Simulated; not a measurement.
# I2Cd2O8H2F, PBE: a self-consistent calculation at fixed positions

Program: an electronic-structure code (development build), plane waves with its own PAW datasets. The cell is a crystal's, with a point defect. It was generated, and needn't be a real material.

## Input

Lengths are in Å, energies in eV and positions fractional. Keys for the starting density, mixing and convergence are left out.

```yaml
crystal:
  lattice:
    - [4.920717, -0.133448, -0.046163]
    - [2.620711, -6.142613, -0.115709]
    - [0.0647, -0.104411, -6.700063]
  atoms:
    - { symbol: I, position: [0.770051, 0.393615, 0.640032] }
    - { symbol: I, position: [0.158751, 0.611181, 0.146142] }
    - { symbol: Cd, position: [0.45728, 8.0e-05, 0.894035] }
    - { symbol: Cd, position: [0.467278, 0.998986, 0.398483] }
    - { symbol: O, position: [0.702461, 0.112554, 0.645157] }
    - { symbol: O, position: [0.818056, 0.88475, 0.14608] }
    - { symbol: O, position: [0.040671, 0.315778, 0.432639] }
    - { symbol: O, position: [0.356056, 0.692922, 0.932096] }
    - { symbol: O, position: [0.570532, 0.315948, 0.428078] }
    - { symbol: O, position: [0.89004, 0.681111, 0.930447] }
    - { symbol: O, position: [0.206491, 0.172024, 0.147981] }
    - { symbol: O, position: [0.382195, 0.827924, 0.644519] }
    - { symbol: H, position: [0.042678, 0.331149, 0.137837] }
    - { symbol: H, position: [0.364747, 0.672704, 0.641923] }
    - { symbol: F, position: [0.005129, 0.761706, 0.537218] }
kpoints:
  mp_grid: { grid: [4, 3, 3], shift: [0.0, 0.0, 0.5] }
magnetization:
  spin_polarized: true
scf:
  occupations: { method: cold, width: 0.2669 }
hamiltonian:
  pseudopotentials: { kind: paw }
  xc: pbe
basis:
  ecutwfc: 420
```

## Result

- Free energy: -36891.1951 eV per cell, -2459.4130 eV per atom (its zero depends on the PAW datasets)
- Energy extrapolated to zero smearing: -36891.1996 eV per cell
- Valence electrons: 131
- k-points at the start of the run: 19
- Spin: collinear
- Total spin moment of the cell: about 0.8 μB

Electrons near each atom are the smooth valence density's integral over a sphere (radii in Å: I 1.40, Cd 1.40, O 0.95, H 0.66, F 0.96). The spheres may overlap, only waves up to 11 Å⁻¹ are summed, and the values aren't ionic charges. The spin moments are the program's own, from other spheres that don't overlap.

| Atom | Electrons | Spin moment, μB |
|---|---|---|
| I 1 | 15.49 | 0.03 |
| I 2 | 15.58 | 0.01 |
| Cd 3 | 18.75 | 0.01 |
| Cd 4 | 18.79 | 0.00 |
| O 5 | 5.52 | 0.43 |
| O 6 | 5.64 | -0.26 |
| O 7 | 5.69 | 0.07 |
| O 8 | 5.62 | 0.01 |
| O 9 | 5.58 | 0.50 |
| O 10 | 5.62 | -0.30 |
| O 11 | 5.76 | 0.01 |
| O 12 | 5.71 | 0.02 |
| H 13 | 0.92 | 0.00 |
| H 14 | 0.84 | 0.00 |
| F 15 | 6.61 | -0.01 |

Long-wave Fourier components of the smooth valence density, as its integral over the cell times exp(-iG·r), in electrons:

| h k l | d, Å | Re | Im |
|---|---|---|---|
| 0 0 1 | 6.697 | -7.48 | 1.52 |
| 0 1 0 | 6.067 | 18.0 | 7.31 |
| 1 1 0 | 4.642 | -23.9 | 0.67 |
| 0 1 1 | 4.565 | -0.22 | 19.8 |
| 1 0 0 | 4.474 | -17.1 | -5.38 |
| 0 1 -1 | 4.431 | -0.10 | 18.5 |
| 1 1 1 | 3.867 | 7.60 | 19.6 |
| 1 1 -1 | 3.765 | -25.7 | -1.73 |
| 1 0 1 | 3.729 | -12.7 | -25.7 |
| 1 0 -1 | 3.711 | 19.7 | -5.92 |
| 0 0 2 | 3.348 | 15.1 | -0.78 |
| 1 2 0 | 3.208 | -51.2 | -3.61 |
| 1 -1 0 | 3.045 | -44.5 | -10.6 |
| 0 2 0 | 3.034 | 9.09 | 1.07 |

This state isn't known to be the ground state.
